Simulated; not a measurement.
# RbAlF4, PBE: a self-consistent calculation at fixed positions

Program: an electronic-structure code (development build), plane waves with its own PAW datasets. The cell is strained, with displaced atoms. It was generated, and needn't be a real material.

## Input

Lengths are in Å, energies in eV and positions fractional. Keys for the starting density, mixing and convergence are left out.

```yaml
crystal:
  lattice:
    - [3.6132, -0.012077, -0.021922]
    - [-0.012077, 3.606521, -0.029365]
    - [-0.037785, -0.050615, 6.231307]
  atoms:
    - { symbol: Rb, position: [0.503338, 0.513422, 0.502433] }
    - { symbol: Al, position: [0.005136, 0.011426, 0.002507] }
    - { symbol: F, position: [0.50095, 0.99626, 0.997974] }
    - { symbol: F, position: [0.99437, 0.512905, 0.001768] }
    - { symbol: F, position: [0.99706, 0.001827, 0.289005] }
    - { symbol: F, position: [0.995894, 0.003092, 0.719874] }
kpoints:
  mp_grid: { grid: [5, 5, 3], shift: [0.0, 0.5, 0.0] }
magnetization:
  spin_polarized: false
scf:
  occupations: { method: methfessel_paxton, width: 0.0277 }
  lower_state_search: "off"
hamiltonian:
  pseudopotentials: { kind: paw }
  xc: pbe
basis:
  ecutwfc: 420
```

## Result

- Free energy: -7047.0655 eV per cell, -1174.5109 eV per atom (its zero depends on the PAW datasets)
- Energy extrapolated to zero smearing: -7047.0655 eV per cell
- Valence electrons: 40
- k-points at the start of the run: 38
- Spin: not polarised

Electrons near each atom are the smooth valence density's integral over a sphere (radii in Å: Rb 1.40, Al 1.40, F 0.96). The spheres may overlap, only waves up to 11 Å⁻¹ are summed, and the values aren't ionic charges.

| Atom | Electrons |
|---|---|
| Rb 1 | 7.47 |
| Al 2 | 4.89 |
| F 3 | 6.84 |
| F 4 | 6.84 |
| F 5 | 6.77 |
| F 6 | 6.78 |

Long-wave Fourier components of the smooth valence density, as its integral over the cell times exp(-iG·r), in electrons:

| h k l | d, Å | Re | Im |
|---|---|---|---|
| 0 0 1 | 6.230 | 5.07 | 0.18 |
| 1 0 0 | 3.613 | 7.65 | 0.59 |
| 0 1 0 | 3.606 | 7.69 | 0.82 |
| 0 1 -1 | 3.143 | 2.41 | 0.09 |
| 1 0 -1 | 3.142 | 2.49 | 0.21 |
| 0 0 2 | 3.115 | 5.79 | 0.45 |
| 1 0 1 | 3.109 | 2.34 | -0.06 |
| 0 1 1 | 3.099 | 2.42 | 0.36 |
| 1 -1 0 | 2.561 | 3.50 | 0.15 |
| 1 1 0 | 2.544 | 3.42 | -0.15 |
| 0 1 -2 | 2.377 | -11.4 | 0.07 |
| 1 0 -2 | 2.374 | -11.4 | -0.29 |
| 1 1 -1 | 2.372 | -14.2 | 0.31 |
| 1 -1 1 | 2.371 | -14.3 | -0.57 |

This state isn't known to be the ground state.
